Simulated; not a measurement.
# Ir4Si4Sm2, a composed functional: a self-consistent calculation at fixed positions

Program: an electronic-structure code (development build), plane waves with its own PAW datasets. The cell is strained, with displaced atoms. It was generated, and needn't be a real material.

## Input

Lengths are in Å, energies in eV and positions fractional. Keys for the starting density, mixing and convergence are left out.

```yaml
crystal:
  lattice:
    - [-2.069911, 2.049264, 4.976754]
    - [4.099758, -0.009845, -0.012258]
    - [-0.019689, 8.326368, -0.060442]
  atoms:
    - { symbol: Ir, position: [0.527696, 0.29484, 0.617103] }
    - { symbol: Ir, position: [0.498302, 0.224066, 0.119085] }
    - { symbol: Ir, position: [0.517304, 0.746268, 0.857463] }
    - { symbol: Ir, position: [0.483415, 0.741169, 0.388155] }
    - { symbol: Si, position: [0.737464, 0.364968, 0.296562] }
    - { symbol: Si, position: [0.779952, 0.345852, 0.804951] }
    - { symbol: Si, position: [0.194603, 0.569131, 0.228026] }
    - { symbol: Si, position: [0.23283, 0.59023, 0.666097] }
    - { symbol: Sm, position: [0.01184, 0.008025, 0.010609] }
    - { symbol: Sm, position: [0.023368, 0.980971, 0.500303] }
kpoints:
  mp_grid: { grid: [4, 5, 3], shift: [0.5, 0.0, 0.0] }
magnetization:
  spin_polarized: false
scf:
  occupations: { method: fermi_dirac }
  lower_state_search: "off"
hamiltonian:
  pseudopotentials: { kind: paw }
  xc:
    exchange: { pbe: { weight: 1.0, kappa: 0.64, mu: 0.1649 } }
    correlation: pbe
basis:
  ecutwfc: 420
```

## Result

- Free energy: -66246.6502 eV per cell, -6624.6650 eV per atom (its zero depends on the PAW datasets)
- Energy extrapolated to zero smearing: -66245.8576 eV per cell
- Valence electrons: 116
- k-points at the start of the run: 30
- Spin: not polarised

Electrons near each atom are the smooth valence density's integral over a sphere (radii in Å: Ir 1.40, Si 1.40, Sm 1.40). The spheres may overlap, only waves up to 11 Å⁻¹ are summed, and the values aren't ionic charges.

| Atom | Electrons |
|---|---|
| Ir 1 | 16.16 |
| Ir 2 | 16.10 |
| Ir 3 | 16.03 |
| Ir 4 | 16.35 |
| Si 5 | 4.11 |
| Si 6 | 4.00 |
| Si 7 | 3.73 |
| Si 8 | 4.17 |
| Sm 9 | 13.70 |
| Sm 10 | 13.81 |

Long-wave Fourier components of the smooth valence density, as its integral over the cell times exp(-iG·r), in electrons:

| h k l | d, Å | Re | Im |
|---|---|---|---|
| 0 0 1 | 7.723 | -3.38 | 0.56 |
| 1 0 1 | 5.158 | -1.91 | -0.25 |
| 1 0 0 | 4.985 | -29.0 | -0.28 |
| 0 0 2 | 3.862 | 17.1 | -1.79 |
| 1 0 2 | 3.821 | 16.3 | -4.35 |
| 1 -1 0 | 3.800 | 15.9 | -2.26 |
| 0 1 0 | 3.784 | 13.3 | 0.23 |
| 1 -1 1 | 3.623 | -2.41 | 3.46 |
| 1 0 -1 | 3.618 | 5.07 | 3.62 |
| 0 1 1 | 3.603 | 2.74 | -7.41 |
| 1 -1 -1 | 3.230 | 1.52 | -2.13 |
| 0 1 -1 | 3.224 | 6.00 | -0.31 |
| 1 -1 2 | 2.928 | -18.3 | -4.96 |
| 0 1 2 | 2.914 | -17.6 | -1.42 |

This state isn't known to be the ground state.
